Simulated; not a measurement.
# Os2Hf2, LDA: a self-consistent calculation at fixed positions

Program: an electronic-structure code (development build), plane waves with its own PAW datasets. The cell is strained, with displaced atoms. It was generated, and needn't be a real material.

## Input

Lengths are in Å, energies in eV and positions fractional. Keys for the starting density, mixing and convergence are left out.

```yaml
crystal:
  lattice:
    - [6.383665, -0.056498, 0.013766]
    - [-0.028249, 3.239252, -0.007772]
    - [0.006883, -0.007772, 3.158932]
  atoms:
    - { symbol: Os, position: [0.245518, 0.487005, 0.509285] }
    - { symbol: Os, position: [0.753642, 0.465384, 0.503689] }
    - { symbol: Hf, position: [0.978512, 0.973567, 0.014442] }
    - { symbol: Hf, position: [0.494444, 0.038372, 0.03235] }
kpoints:
  mp_grid: { grid: [3, 6, 6], shift: [0.0, 0.5, 0.0] }
magnetization:
  spin_polarized: false
scf:
  occupations: { method: fermi_dirac }
  lower_state_search: "off"
hamiltonian:
  pseudopotentials: { kind: paw }
  xc: lda
basis:
  ecutwfc: 420
```

## Result

- Free energy: -53192.9525 eV per cell, -13298.2381 eV per atom (its zero depends on the PAW datasets)
- Energy extrapolated to zero smearing: -53192.9412 eV per cell
- Valence electrons: 84
- k-points at the start of the run: 54
- Spin: not polarised

Electrons near each atom are the smooth valence density's integral over a sphere (radii in Å: Os 1.40, Hf 1.40). The spheres may overlap, only waves up to 11 Å⁻¹ are summed, and the values aren't ionic charges.

| Atom | Electrons |
|---|---|
| Os 1 | 14.99 |
| Os 2 | 15.16 |
| Hf 3 | 24.45 |
| Hf 4 | 24.41 |

Long-wave Fourier components of the smooth valence density, as its integral over the cell times exp(-iG·r), in electrons:

| h k l | d, Å | Re | Im |
|---|---|---|---|
| 1 0 0 | 6.383 | 0.52 | 2.32 |
| 0 1 0 | 3.239 | 16.5 | -4.31 |
| 2 0 0 | 3.191 | 16.2 | 6.04 |
| 0 0 1 | 3.159 | 16.4 | -4.52 |
| 1 -1 0 | 2.909 | -1.00 | -4.97 |
| 1 1 0 | 2.868 | 0.35 | 8.59 |
| 1 0 1 | 2.836 | 0.10 | 3.54 |
| 1 0 -1 | 2.826 | -0.69 | -0.26 |
| 2 -1 0 | 2.293 | 39.9 | 3.90 |
| 0 1 -1 | 2.267 | 39.6 | 5.38 |
| 0 1 1 | 2.256 | 38.6 | -3.52 |
| 2 1 0 | 2.254 | 38.4 | 5.40 |
| 2 0 1 | 2.250 | 39.6 | 0.18 |
| 2 0 -1 | 2.240 | 38.4 | 9.08 |

This state isn't known to be the ground state.
